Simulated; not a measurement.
# Nb5Ga2, r2SCAN: a self-consistent calculation at fixed positions

Program: an electronic-structure code (development build), plane waves with its own PAW datasets. The cell is a crystal's, with a point defect. It was generated, and needn't be a real material.

## Input

Lengths are in Å, energies in eV and positions fractional. Keys for the starting density, mixing and convergence are left out.

```yaml
crystal:
  lattice:
    - [5.134731, -0.000651, -0.092704]
    - [-0.000651, 5.224008, 0.020643]
    - [-0.092704, 0.020643, 5.233979]
  atoms:
    - { symbol: Nb, position: [0.503633, 0.758127, 0.996066] }
    - { symbol: Nb, position: [0.755536, 0.010314, 0.487933] }
    - { symbol: Nb, position: [0.490936, 0.249735, 0.999418] }
    - { symbol: Nb, position: [0.993275, 0.493054, 0.750895] }
    - { symbol: Nb, position: [0.007128, 0.497771, 0.258516] }
    - { symbol: Ga, position: [0.99786, 0.007838, 0.997351] }
    - { symbol: Ga, position: [0.507634, 0.498503, 0.494919] }
kpoints:
  mp_grid: { grid: [4, 4, 4], shift: [0.0, 0.5, 0.0] }
magnetization:
  spin_polarized: false
scf:
  occupations: { method: fermi_dirac }
  lower_state_search: "off"
hamiltonian:
  pseudopotentials: { kind: paw }
  xc: r2scan
basis:
  ecutwfc: 500
```

## Result

- Free energy: -30398.0258 eV per cell, -4342.5751 eV per atom (its zero depends on the PAW datasets)
- Energy extrapolated to zero smearing: -30397.9089 eV per cell
- Valence electrons: 91
- k-points at the start of the run: 32
- Spin: not polarised

Electrons near each atom are the smooth valence density's integral over a sphere (radii in Å: Nb 1.40, Ga 1.40). The spheres may overlap, only waves up to 11 Å⁻¹ are summed, and the values aren't ionic charges.

| Atom | Electrons |
|---|---|
| Nb 1 | 11.35 |
| Nb 2 | 11.05 |
| Nb 3 | 11.38 |
| Nb 4 | 11.38 |
| Nb 5 | 11.36 |
| Ga 6 | 12.22 |
| Ga 7 | 12.21 |

Long-wave Fourier components of the smooth valence density, as its integral over the cell times exp(-iG·r), in electrons:

| h k l | d, Å | Re | Im |
|---|---|---|---|
| 0 0 1 | 5.231 | 9.85 | -0.66 |
| 0 1 0 | 5.224 | -9.77 | -1.96 |
| 1 0 0 | 5.132 | 0.35 | 10.6 |
| 1 0 -1 | 3.731 | 2.94 | -9.13 |
| 0 1 1 | 3.711 | 12.9 | -0.01 |
| 0 1 -1 | 3.682 | 12.8 | 0.26 |
| 1 -1 0 | 3.661 | 3.62 | 8.70 |
| 1 1 0 | 3.661 | 3.41 | 6.89 |
| 1 0 1 | 3.600 | 2.96 | -8.33 |
| 1 -1 -1 | 3.044 | 0.00 | -5.48 |
| 1 1 -1 | 3.028 | -2.73 | -6.40 |
| 1 1 1 | 2.972 | 0.18 | -6.62 |
| 1 -1 1 | 2.957 | 1.45 | -5.53 |
| 0 0 2 | 2.616 | 22.6 | 2.65 |

This state isn't known to be the ground state.
